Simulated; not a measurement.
# Os2, PBE: a self-consistent calculation at fixed positions

Program: an electronic-structure code (development build), plane waves with its own PAW datasets. The cell matches entry 8104267 of the Crystallography Open Database, at 1.041 times its volume per atom.

## Input

Lengths are in Å, energies in eV and positions fractional. Keys for the starting density, mixing and convergence are left out.

```yaml
crystal:
  lattice:
    - [2.766479, 0.0, 0.0]
    - [-1.38324, 2.395845, 0.0]
    - [0.0, 0.0, 4.368317]
  atoms:
    - { symbol: Os, position: [0.3333, 0.6667, 0.25] }
    - { symbol: Os, position: [0.6666, 0.3333, 0.75] }
kpoints:
  mp_grid: { grid: [7, 7, 4], shift: [0.0, 0.0, 0.0] }
magnetization:
  spin_polarized: false
scf:
  occupations: { method: fermi_dirac }
  lower_state_search: "off"
hamiltonian:
  pseudopotentials: { kind: paw }
  xc: pbe
basis:
  ecutwfc: 420
```

## Result

- Free energy: -22769.0553 eV per cell, -11384.5276 eV per atom (its zero depends on the PAW datasets)
- Energy extrapolated to zero smearing: -22769.0229 eV per cell
- Valence electrons: 32
- k-points at the start of the run: 48
- Spin: not polarised

Electrons near each atom are the smooth valence density's integral over a sphere (radii in Å: Os 1.40). The spheres may overlap, only waves up to 11 Å⁻¹ are summed, and the values aren't ionic charges.

| Atom | Electrons |
|---|---|
| Os 1 | 15.08 |
| Os 2 | 15.08 |

Long-wave Fourier components of the smooth valence density, as its integral over the cell times exp(-iG·r), in electrons:

| h k l | d, Å | Re | Im |
|---|---|---|---|
| 0 1 0 | 2.396 | -6.81 | 0.00 |
| 1 0 0 | 2.396 | -6.81 | 0.00 |
| 1 -1 0 | 2.396 | -6.81 | 0.00 |
| 0 0 2 | 2.184 | -11.8 | 0.00 |
| 0 1 1 | 2.101 | 9.55 | 0.00 |
| 0 1 -1 | 2.101 | -9.55 | 0.00 |
| 1 0 1 | 2.101 | -9.55 | 0.00 |
| 1 0 -1 | 2.101 | 9.55 | 0.00 |
| 1 -1 1 | 2.101 | 9.55 | 0.00 |
| 1 -1 -1 | 2.101 | -9.55 | 0.00 |
| 0 1 2 | 1.614 | 3.15 | 0.00 |
| 0 1 -2 | 1.614 | 3.15 | 0.00 |
| 1 0 2 | 1.614 | 3.15 | 0.00 |
| 1 0 -2 | 1.614 | 3.15 | 0.00 |

This state isn't known to be the ground state.
